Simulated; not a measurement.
# F6KAgCs2, a composed functional: a self-consistent calculation at fixed positions

Program: an electronic-structure code (development build), plane waves with its own PAW datasets. The cell is strained, with displaced atoms. It was generated, and needn't be a real material.

## Input

Lengths are in Å, energies in eV and positions fractional. Keys for the starting density, mixing and convergence are left out.

```yaml
crystal:
  lattice:
    - [0.004876, 4.510765, 4.506844]
    - [4.510089, -0.008351, 4.520071]
    - [4.496897, 4.510801, 0.004841]
  atoms:
    - { symbol: F, position: [0.727812, 0.251556, 0.238704] }
    - { symbol: F, position: [0.23751, 0.754963, 0.254905] }
    - { symbol: F, position: [0.217677, 0.778493, 0.736304] }
    - { symbol: F, position: [0.761933, 0.235384, 0.762474] }
    - { symbol: F, position: [0.24275, 0.228648, 0.777625] }
    - { symbol: F, position: [0.79134, 0.775869, 0.217877] }
    - { symbol: K, position: [0.497838, 0.502864, 0.494022] }
    - { symbol: Ag, position: [0.973561, 0.03611, 0.001186] }
    - { symbol: Cs, position: [0.24102, 0.24635, 0.257758] }
    - { symbol: Cs, position: [0.743877, 0.74559, 0.748596] }
kpoints:
  mp_grid: { grid: [4, 4, 4], shift: [0.5, 0.5, 0.5] }
magnetization:
  spin_polarized: false
scf:
  occupations: { method: gaussian, width: 0.0223 }
  lower_state_search: "off"
hamiltonian:
  pseudopotentials: { kind: paw }
  xc: { exchange: r2scan, correlation: pbe }
basis:
  ecutwfc: 500
```

## Result

- Free energy: -25380.2672 eV per cell, -2538.0267 eV per atom (its zero depends on the PAW datasets)
- Energy extrapolated to zero smearing: -25380.2648 eV per cell
- Valence electrons: 88
- k-points at the start of the run: 32
- Spin: not polarised

Electrons near each atom are the smooth valence density's integral over a sphere (radii in Å: F 0.96, K 1.40, Ag 1.40, Cs 1.40). The spheres may overlap, only waves up to 11 Å⁻¹ are summed, and the values aren't ionic charges.

| Atom | Electrons |
|---|---|
| F 1 | 6.73 |
| F 2 | 6.69 |
| F 3 | 6.68 |
| F 4 | 6.72 |
| F 5 | 6.69 |
| F 6 | 6.70 |
| K 7 | 8.06 |
| Ag 8 | 18.04 |
| Cs 9 | 6.71 |
| Cs 10 | 6.70 |

Long-wave Fourier components of the smooth valence density, as the integral over the cell of the density times exp(-iG·r), in electrons:

| h k l | d, Å | Re | Im |
|---|---|---|---|
| 0 1 0 | 5.220 | 12.4 | -3.52 |
| 1 1 1 | 5.207 | 11.7 | -1.39 |
| 0 0 1 | 5.200 | 11.2 | -0.35 |
| 1 0 0 | 5.200 | 12.2 | 2.32 |
| 1 0 1 | 4.515 | 23.5 | 5.13 |
| 1 1 0 | 4.511 | 24.9 | 1.14 |
| 0 1 1 | 4.501 | 23.7 | -3.58 |
| 0 1 -1 | 3.194 | 13.9 | -5.44 |
| 1 2 1 | 3.193 | 13.7 | -2.44 |
| 1 -1 0 | 3.191 | 13.1 | 1.55 |
| 2 1 1 | 3.188 | 13.7 | 8.42 |
| 1 1 2 | 3.185 | 13.7 | -3.21 |
| 1 0 -1 | 3.180 | 14.1 | 3.42 |
| 1 -1 1 | 2.725 | 7.46 | 4.49 |

This state isn't known to be the ground state.
